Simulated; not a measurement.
# SrCd2Ge2, a composed functional: a self-consistent calculation at fixed positions

Program: an electronic-structure code (development build), plane waves with its own PAW datasets. The cell is a known structure type with other elements put in, at an estimated volume. It was generated, and needn't be a real material.

## Input

Lengths are in Å, energies in eV and positions fractional. Keys for the starting density, mixing and convergence are left out.

```yaml
crystal:
  lattice:
    - [2.208315, 3.82491, 0.0]
    - [-2.208315, 3.82491, 0.0]
    - [0.0, 0.0, 7.336351]
  atoms:
    - { symbol: Sr, position: [0.0, 0.0, 0.0] }
    - { symbol: Cd, position: [0.3333, 0.3334, 0.6308] }
    - { symbol: Cd, position: [0.6667, 0.6666, 0.3692] }
    - { symbol: Ge, position: [0.3333, 0.3334, 0.2508] }
    - { symbol: Ge, position: [0.6667, 0.6666, 0.7492] }
kpoints:
  mp_grid: { grid: [3, 3, 2], shift: [0, 0, 0] }
magnetization:
  spin_polarized: false
scf:
  occupations: { method: cold, width: 0.1487 }
hamiltonian:
  pseudopotentials: { kind: paw }
  xc:
    exchange: pbe
    correlation: pbe
    exx: [{ coeff: 0.21, omega: 0.42 }, { coeff: 0.058 }]
basis:
  ecutwfc: 420
```

## Result

The hybrid ran on the mesh above. Its free energy and density were then corrected to a 5×5×3 mesh, by adding the change that a PBE run showed between the two meshes.

- Free energy: -28653.1068 eV per cell, -5730.6214 eV per atom (its zero depends on the PAW datasets)
- Valence electrons: 78
- k-points at the start of the run: 8
- Spin: not polarised

Electrons near each atom are the smooth valence density's integral over a sphere (radii in Å: Sr 1.40, Cd 1.40, Ge 1.40). The spheres may overlap, only waves up to 11 Å⁻¹ are summed, and the values aren't ionic charges.

| Atom | Electrons |
|---|---|
| Sr 1 | 8.13 |
| Cd 2 | 18.80 |
| Cd 3 | 18.80 |
| Ge 4 | 12.93 |
| Ge 5 | 12.93 |

Long-wave Fourier components of the smooth valence density, as its integral over the cell times exp(-iG·r), in electrons:

| h k l | d, Å | Re | Im |
|---|---|---|---|
| 0 0 1 | 7.336 | -16.9 | 0.00 |
| 0 1 0 | 3.825 | -20.5 | 0.00 |
| 1 0 0 | 3.825 | -20.5 | 0.00 |
| 1 1 0 | 3.825 | -20.5 | 0.00 |
| 0 0 2 | 3.668 | -17.9 | 0.00 |
| 0 1 1 | 3.392 | 15.6 | 0.00 |
| 0 1 -1 | 3.392 | 14.6 | 0.00 |
| 1 0 1 | 3.392 | 15.6 | 0.00 |
| 1 0 -1 | 3.392 | 14.6 | 0.00 |
| 1 1 1 | 3.392 | 14.6 | 0.00 |
| 1 1 -1 | 3.392 | 15.6 | 0.00 |
| 0 1 2 | 2.647 | -7.27 | 0.00 |
| 0 1 -2 | 2.647 | 34.8 | 0.00 |
| 1 1 2 | 2.647 | 34.8 | 0.00 |

This state isn't known to be the ground state.
